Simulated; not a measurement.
# Fe4Bi4, PBE: a self-consistent calculation at fixed positions

Program: an electronic-structure code (development build), plane waves with its own PAW datasets. The cell is a known structure type with other elements put in, at an estimated volume. It was generated, and needn't be a real material.

## Input

Lengths are in Å, energies in eV and positions fractional. Keys for the starting density, mixing and convergence are left out.

```yaml
crystal:
  lattice:
    - [6.738223, 0.0, 0.0]
    - [0.0, 6.079826, 0.0]
    - [0.0, 0.0, 3.770409]
  atoms:
    - { symbol: Fe, position: [0.19, 0.01, 0.25] }
    - { symbol: Fe, position: [0.81, 0.99, 0.75] }
    - { symbol: Fe, position: [0.69, 0.49, 0.75] }
    - { symbol: Fe, position: [0.31, 0.51, 0.25] }
    - { symbol: Bi, position: [0.58, 0.2, 0.25] }
    - { symbol: Bi, position: [0.42, 0.8, 0.75] }
    - { symbol: Bi, position: [0.08, 0.3, 0.75] }
    - { symbol: Bi, position: [0.92, 0.7, 0.25] }
kpoints:
  mp_grid: { grid: [3, 3, 5], shift: [0.0, 0.5, 0.0] }
magnetization:
  spin_polarized: false
scf:
  occupations: { method: methfessel_paxton, width: 0.0179 }
  lower_state_search: "off"
hamiltonian:
  pseudopotentials: { kind: paw }
  xc: pbe
basis:
  ecutwfc: 420
```

## Result

- Free energy: -67503.1496 eV per cell, -8437.8937 eV per atom (its zero depends on the PAW datasets)
- Energy extrapolated to zero smearing: -67503.1492 eV per cell
- Valence electrons: 124
- k-points at the start of the run: 12
- Spin: not polarised

Electrons near each atom are the smooth valence density's integral over a sphere (radii in Å: Fe 1.40, Bi 1.40). The spheres may overlap, only waves up to 11 Å⁻¹ are summed, and the values aren't ionic charges.

| Atom | Electrons |
|---|---|
| Fe 1 | 15.65 |
| Fe 2 | 15.65 |
| Fe 3 | 15.65 |
| Fe 4 | 15.65 |
| Bi 5 | 12.99 |
| Bi 6 | 12.99 |
| Bi 7 | 12.99 |
| Bi 8 | 12.99 |

Long-wave Fourier components of the smooth valence density, as its integral over the cell times exp(-iG·r), in electrons:

| h k l | d, Å | Re | Im |
|---|---|---|---|
| 1 1 0 | 4.514 | 8.23 | 0.00 |
| 1 -1 0 | 4.514 | 8.23 | 0.00 |
| 2 0 0 | 3.369 | -16.6 | 0.00 |
| 1 0 1 | 3.290 | -28.2 | 0.00 |
| 1 0 -1 | 3.290 | 28.2 | 0.00 |
| 0 2 0 | 3.040 | 20.0 | 0.00 |
| 2 1 0 | 2.947 | -26.7 | 0.00 |
| 2 -1 0 | 2.947 | 26.7 | 0.00 |
| 1 1 1 | 2.894 | 24.2 | 0.00 |
| 1 1 -1 | 2.894 | -24.2 | 0.00 |
| 1 -1 1 | 2.894 | -24.2 | 0.00 |
| 1 -1 -1 | 2.894 | 24.2 | 0.00 |
| 1 2 0 | 2.771 | 3.09 | 0.00 |
| 1 -2 0 | 2.771 | -3.09 | 0.00 |

This state isn't known to be the ground state.
